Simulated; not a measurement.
# AuTmIn, a composed functional: a self-consistent calculation at fixed positions

Program: an electronic-structure code (development build), plane waves with its own PAW datasets. The cell is a known structure type with other elements put in, at an estimated volume. It was generated, and needn't be a real material.

## Input

Lengths are in Å, energies in eV and positions fractional. Keys for the starting density, mixing and convergence are left out.

```yaml
crystal:
  lattice:
    - [0.0, 3.296939, 3.296939]
    - [3.296939, 0.0, 3.296939]
    - [3.296939, 3.296939, 0.0]
  atoms:
    - { symbol: Au, position: [0.25, 0.25, 0.25] }
    - { symbol: Tm, position: [0.5, 0.5, 0.5] }
    - { symbol: In, position: [0.0, 0.0, 0.0] }
kpoints:
  mp_grid: { grid: [5, 5, 5], shift: [0.0, 0.0, 0.0] }
magnetization:
  spin_polarized: false
scf:
  occupations: { method: fermi_dirac }
  lower_state_search: "off"
hamiltonian:
  pseudopotentials: { kind: paw }
  xc:
    exchange: { pbe: { weight: 1.0, kappa: 0.51, mu: 0.1679 } }
    correlation: lda
basis:
  ecutwfc: 420
```

## Result

- Free energy: -31671.3168 eV per cell, -10557.1056 eV per atom (its zero depends on the PAW datasets)
- Energy extrapolated to zero smearing: -31671.1213 eV per cell
- Valence electrons: 55
- k-points at the start of the run: 10
- Spin: not polarised

Electrons near each atom are the smooth valence density's integral over a sphere (radii in Å: Au 1.40, Tm 1.40, In 1.40). The spheres may overlap, only waves up to 11 Å⁻¹ are summed, and the values aren't ionic charges.

| Atom | Electrons |
|---|---|
| Au 1 | 18.05 |
| Tm 2 | 21.01 |
| In 3 | 11.55 |

Long-wave Fourier components of the smooth valence density, as the integral over the cell of the density times exp(-iG·r), in electrons:

| h k l | d, Å | Re | Im |
|---|---|---|---|
| 0 1 0 | 3.807 | -8.71 | -14.0 |
| 1 0 0 | 3.807 | -8.71 | -14.0 |
| 0 0 1 | 3.807 | -8.71 | -14.0 |
| 1 1 1 | 3.807 | -8.71 | 14.0 |
| 0 1 1 | 3.297 | 12.1 | 0.00 |
| 1 0 1 | 3.297 | 12.1 | 0.00 |
| 1 1 0 | 3.297 | 12.1 | 0.00 |
| 1 -1 0 | 2.331 | 28.0 | 0.00 |
| 0 1 -1 | 2.331 | 28.0 | 0.00 |
| 1 0 -1 | 2.331 | 28.0 | 0.00 |
| 1 2 1 | 2.331 | 28.0 | 0.00 |
| 2 1 1 | 2.331 | 28.0 | 0.00 |
| 1 1 2 | 2.331 | 28.0 | 0.00 |
| 0 1 2 | 1.988 | -6.93 | 6.88 |

This state isn't known to be the ground state. Spin polarisation was switched off, and a magnetic state may lie much lower.
